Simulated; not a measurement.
# P2Cd2S6, revPBE: a self-consistent calculation at fixed positions

Program: an electronic-structure code (development build), plane waves with its own PAW datasets. The cell is a known structure type with other elements put in, then strained and with its atoms displaced. It was generated, and needn't be a real material.

## Input

Lengths are in Å, energies in eV and positions fractional. Keys for the starting density, mixing and convergence are left out.

```yaml
crystal:
  lattice:
    - [6.123714, -0.064566, -0.192651]
    - [-3.117773, 5.237746, 0.010518]
    - [-3.283448, 1.663057, 6.691667]
  atoms:
    - { symbol: P, position: [0.563702, 0.449129, 0.666622] }
    - { symbol: Cd, position: [0.839344, 0.165069, 0.496326] }
    - { symbol: Cd, position: [0.172982, 0.834494, 0.499297] }
    - { symbol: S, position: [0.567468, 0.05559, 0.744368] }
    - { symbol: S, position: [0.944942, 0.759463, 0.741666] }
    - { symbol: S, position: [0.24218, 0.43656, 0.746416] }
    - { symbol: P, position: [0.440122, 0.567387, 0.325559] }
    - { symbol: S, position: [0.40579, 0.914368, 0.243947] }
    - { symbol: S, position: [0.093038, 0.259292, 0.243158] }
    - { symbol: S, position: [0.754544, 0.591161, 0.24516] }
kpoints:
  mp_grid: { grid: [4, 4, 3], shift: [0.5, 0.5, 0.0] }
magnetization:
  spin_polarized: false
scf:
  occupations: { method: fermi_dirac }
  lower_state_search: "off"
hamiltonian:
  pseudopotentials: { kind: paw }
  xc: revpbe
total_charge: -1
basis:
  ecutwfc: 420
```

## Result

- Free energy: -23457.5396 eV per cell, -2345.7540 eV per atom (its zero depends on the PAW datasets)
- Energy extrapolated to zero smearing: -23457.4793 eV per cell
- Valence electrons: 87
- k-points at the start of the run: 24
- Spin: not polarised

Electrons near each atom are the smooth valence density's integral over a sphere (radii in Å: P 1.39, Cd 1.40, S 1.32). The spheres may overlap, only waves up to 11 Å⁻¹ are summed, and the values aren't ionic charges.

| Atom | Electrons |
|---|---|
| P 1 | 4.95 |
| Cd 2 | 18.83 |
| Cd 3 | 19.01 |
| S 4 | 5.43 |
| S 5 | 5.48 |
| S 6 | 5.41 |
| P 7 | 5.37 |
| S 8 | 5.52 |
| S 9 | 5.54 |
| S 10 | 5.41 |

Long-wave Fourier components of the smooth valence density, as its integral over the cell times exp(-iG·r), in electrons:

| h k l | d, Å | Re | Im |
|---|---|---|---|
| 0 0 1 | 6.612 | -40.0 | -0.47 |
| 1 -1 -1 | 5.191 | 10.9 | 0.47 |
| 0 1 0 | 5.074 | 11.2 | 1.80 |
| 1 0 0 | 4.963 | 11.3 | -2.17 |
| 1 0 -1 | 4.758 | -12.7 | 0.43 |
| 1 -1 0 | 4.620 | -12.8 | 1.06 |
| 0 1 1 | 4.545 | -13.2 | -0.04 |
| 1 -1 -2 | 3.699 | -12.5 | 0.68 |
| 0 1 -1 | 3.651 | -13.7 | -0.43 |
| 1 0 1 | 3.475 | -13.4 | 0.45 |
| 0 0 2 | 3.306 | 8.30 | -0.66 |
| 1 0 -2 | 3.271 | 15.0 | 0.20 |
| 1 -1 1 | 3.126 | 14.3 | -0.98 |
| 0 1 2 | 3.105 | 15.1 | -0.54 |

This state isn't known to be the ground state.
